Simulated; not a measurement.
# CuMoS2, HSE06: a self-consistent calculation at fixed positions

Program: an electronic-structure code (development build), plane waves with its own PAW datasets. The cell is a known structure type with other elements put in, at an estimated volume. It was generated, and needn't be a real material.

## Input

Lengths are in Å, energies in eV and positions fractional. Keys for the starting density, mixing and convergence are left out.

```yaml
crystal:
  lattice:
    - [3.56371487, 0.0, 0.0]
    - [-1.78185744, 3.0862702, 0.0]
    - [0.0, -2.05750977, 6.38005541]
  atoms:
    - { symbol: Cu, position: [0.1481, 0.2962, 0.4443], spin: 1.0 }
    - { symbol: Mo, position: [0.0, 0.0, 0.0], spin: 2.0 }
    - { symbol: S, position: [0.2657, 0.5314, 0.7971] }
    - { symbol: S, position: [0.7425, 0.485, 0.2275] }
kpoints:
  mp_grid: { grid: [6, 6, 3], shift: [0, 0, 0] }
magnetization:
  spin_polarized: true
scf:
  occupations: { method: fermi_dirac }
hamiltonian:
  pseudopotentials: { kind: paw }
  xc: hse06
basis:
  ecutwfc: 420
```

## Result

- Free energy: -13388.9896 eV per cell, -3347.2474 eV per atom (its zero depends on the PAW datasets)
- Energy extrapolated to zero smearing: -13388.9854 eV per cell
- Valence electrons: 45
- k-points at the start of the run: 34
- Spin: collinear
- Total spin moment of the cell: about 3.0 μB

Electrons near each atom are the smooth valence density's integral over a sphere (radii in Å: Cu 1.40, Mo 1.40, S 1.32). The spheres may overlap, only waves up to 11 Å⁻¹ are summed, and the values aren't ionic charges. The spin moments are the program's own, from other spheres that don't overlap.

| Atom | Electrons | Spin moment, μB |
|---|---|---|
| Cu 1 | 18.52 | 0.07 |
| Mo 2 | 12.65 | 1.96 |
| S 3 | 5.62 | 0.02 |
| S 4 | 5.57 | 0.08 |

Long-wave Fourier components of the smooth valence density, as its integral over the cell times exp(-iG·r), in electrons:

| h k l | d, Å | Re | Im |
|---|---|---|---|
| 0 0 1 | 6.380 | -2.50 | -6.22 |
| 0 0 2 | 3.190 | 14.4 | 10.5 |
| 0 1 -1 | 3.047 | 16.2 | 11.8 |
| 1 0 0 | 3.047 | 16.2 | -11.8 |
| 1 -1 0 | 3.047 | 16.2 | 11.8 |
| 1 0 -1 | 2.937 | -1.64 | 13.6 |
| 0 1 0 | 2.937 | -1.64 | -13.6 |
| 1 -1 1 | 2.937 | -1.64 | -13.6 |
| 0 1 -2 | 2.594 | -1.17 | -7.07 |
| 1 0 1 | 2.594 | -1.17 | 7.07 |
| 1 -1 -1 | 2.594 | -1.17 | -7.07 |
| 1 0 -2 | 2.403 | 3.94 | -13.2 |
| 1 -1 2 | 2.403 | 3.94 | 13.2 |
| 0 1 1 | 2.403 | 3.95 | 13.2 |

This state isn't known to be the ground state.
